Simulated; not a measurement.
# MnRh2Sn, a composed functional: a self-consistent calculation at fixed positions

Program: an electronic-structure code (development build), plane waves with its own PAW datasets. The cell is a slab in vacuum. It was generated, and needn't be a real material.

## Input

Lengths are in Å, energies in eV and positions fractional. Keys for the starting density, mixing and convergence are left out.

```yaml
crystal:
  lattice:
    - [4.529797, 0.0, 0.0]
    - [2.099739, -3.761092, 0.0]
    - [0.0, 0.0, 15.046171]
  atoms:
    - { symbol: Mn, position: [0.041199, 0.09298, 0.038669] }
    - { symbol: Rh, position: [0.411615, 0.394935, 0.099254] }
    - { symbol: Rh, position: [0.046548, 0.990388, 0.212522] }
    - { symbol: Sn, position: [0.657905, 0.74284, 0.151563] }
kpoints:
  mp_grid: { grid: [5, 5, 1], shift: [0.5, 0.5, 0.0] }
magnetization:
  spin_polarized: false
scf:
  occupations: { method: fermi_dirac, width: 0.0163 }
  lower_state_search: "off"
hamiltonian:
  pseudopotentials: { kind: paw }
  xc: { exchange: rpw86, correlation: vwn5 }
basis:
  ecutwfc: 420
```

## Result

- Free energy: -23072.5542 eV per cell, -5768.1386 eV per atom (its zero depends on the PAW datasets)
- Energy extrapolated to zero smearing: -23072.5479 eV per cell
- Valence electrons: 63
- k-points at the start of the run: 13
- Spin: not polarised

Electrons near each atom are the smooth valence density's integral over a sphere (radii in Å: Mn 1.40, Rh 1.40, Sn 1.40). The spheres may overlap, only waves up to 11 Å⁻¹ are summed, and the values aren't ionic charges.

| Atom | Electrons |
|---|---|
| Mn 1 | 14.11 |
| Rh 2 | 16.32 |
| Rh 3 | 16.14 |
| Sn 4 | 12.53 |

Long-wave Fourier components of the smooth valence density, as its integral over the cell times exp(-iG·r), in electrons:

| h k l | d, Å | Re | Im |
|---|---|---|---|
| 0 0 1 | 15.046 | 39.6 | -40.6 |
| 0 0 2 | 7.523 | -0.75 | -40.5 |
| 0 0 3 | 5.015 | -14.6 | -14.6 |
| 1 0 0 | 3.955 | 7.33 | -5.27 |
| 1 0 1 | 3.825 | 0.41 | -8.40 |
| 1 0 -1 | 3.825 | 3.52 | -0.56 |
| 1 1 0 | 3.805 | 16.6 | -5.35 |
| 0 0 4 | 3.761 | -3.67 | -1.11 |
| 0 1 0 | 3.761 | 11.8 | -3.76 |
| 1 1 1 | 3.689 | 6.80 | -12.6 |
| 1 1 -1 | 3.689 | 12.0 | 7.12 |
| 0 1 1 | 3.649 | 6.43 | -14.9 |
| 0 1 -1 | 3.649 | 1.58 | 1.61 |
| 1 0 2 | 3.501 | -3.96 | -0.04 |

This state isn't known to be the ground state.
